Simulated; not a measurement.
# S7Ba4SeCd4, RPBE: a self-consistent calculation at fixed positions

Program: an electronic-structure code (development build), plane waves with its own PAW datasets. The cell is a crystal's, with a point defect. It was generated, and needn't be a real material.

## Input

Lengths are in Å, energies in eV and positions fractional. Keys for the starting density, mixing and convergence are left out.

```yaml
crystal:
  lattice:
    - [7.348862, 0.132851, 0.118087]
    - [0.076062, 4.003623, -0.021723]
    - [0.225834, -0.072559, 14.246896]
  atoms:
    - { symbol: S, position: [0.438271, 0.217968, 0.264024] }
    - { symbol: S, position: [0.110965, 0.743419, 0.757906] }
    - { symbol: S, position: [0.866312, 0.236475, 0.243545] }
    - { symbol: S, position: [0.603637, 0.765411, 0.723164] }
    - { symbol: Ba, position: [0.123816, 0.762836, 0.362698] }
    - { symbol: Ba, position: [0.320747, 0.273698, 0.853622] }
    - { symbol: Ba, position: [0.587611, 0.776354, 0.138301] }
    - { symbol: Ba, position: [0.915238, 0.157925, 0.630334] }
    - { symbol: Se, position: [0.240509, 0.679159, 0.038939] }
    - { symbol: S, position: [0.273135, 0.28281, 0.532241] }
    - { symbol: S, position: [0.785961, 0.691651, 0.481559] }
    - { symbol: S, position: [0.741705, 0.258965, 0.981836] }
    - { symbol: Cd, position: [0.102058, 0.260257, 0.118002] }
    - { symbol: Cd, position: [0.414349, 0.799333, 0.593812] }
    - { symbol: Cd, position: [0.616017, 0.259002, 0.388314] }
    - { symbol: Cd, position: [0.91295, 0.723467, 0.920334] }
kpoints:
  mp_grid: { grid: [3, 5, 2], shift: [0.5, 0.0, 0.5] }
magnetization:
  spin_polarized: false
scf:
  occupations: { method: fermi_dirac }
  lower_state_search: "off"
hamiltonian:
  pseudopotentials: { kind: paw }
  xc: rpbe
basis:
  ecutwfc: 420
```

## Result

- Free energy: -68719.0842 eV per cell, -4294.9428 eV per atom (its zero depends on the PAW datasets)
- Energy extrapolated to zero smearing: -68719.0839 eV per cell
- Valence electrons: 178
- k-points at the start of the run: 15
- Spin: not polarised

Electrons near each atom are the smooth valence density's integral over a sphere (radii in Å: S 1.32, Ba 1.40, Se 1.40, Cd 1.40). The spheres may overlap, only waves up to 11 Å⁻¹ are summed, and the values aren't ionic charges.

| Atom | Electrons |
|---|---|
| S 1 | 5.56 |
| S 2 | 5.41 |
| S 3 | 5.37 |
| S 4 | 5.36 |
| Ba 5 | 7.37 |
| Ba 6 | 7.43 |
| Ba 7 | 7.47 |
| Ba 8 | 7.43 |
| Se 9 | 15.31 |
| S 10 | 5.45 |
| S 11 | 5.36 |
| S 12 | 5.36 |
| Cd 13 | 18.90 |
| Cd 14 | 18.90 |
| Cd 15 | 18.80 |
| Cd 16 | 18.70 |

Long-wave Fourier components of the smooth valence density, as its integral over the cell times exp(-iG·r), in electrons:

| h k l | d, Å | Re | Im |
|---|---|---|---|
| 0 0 1 | 14.241 | 8.16 | -8.18 |
| 1 0 0 | 7.342 | 2.72 | -10.9 |
| 0 0 2 | 7.120 | 23.6 | -9.43 |
| 1 0 1 | 6.613 | 37.2 | -10.1 |
| 1 0 -1 | 6.442 | 32.5 | -12.7 |
| 1 0 2 | 5.196 | -24.5 | -2.90 |
| 1 0 -2 | 5.031 | 32.5 | -7.11 |
| 0 0 3 | 4.747 | 10.3 | -1.01 |
| 1 0 3 | 4.046 | -13.3 | 5.89 |
| 0 1 0 | 4.001 | -3.00 | 7.42 |
| 1 0 -3 | 3.929 | 1.25 | 5.24 |
| 0 1 -1 | 3.864 | 20.1 | 4.98 |
| 0 1 1 | 3.841 | -43.6 | 12.0 |
| 2 0 0 | 3.671 | 2.91 | -4.02 |

This state isn't known to be the ground state.
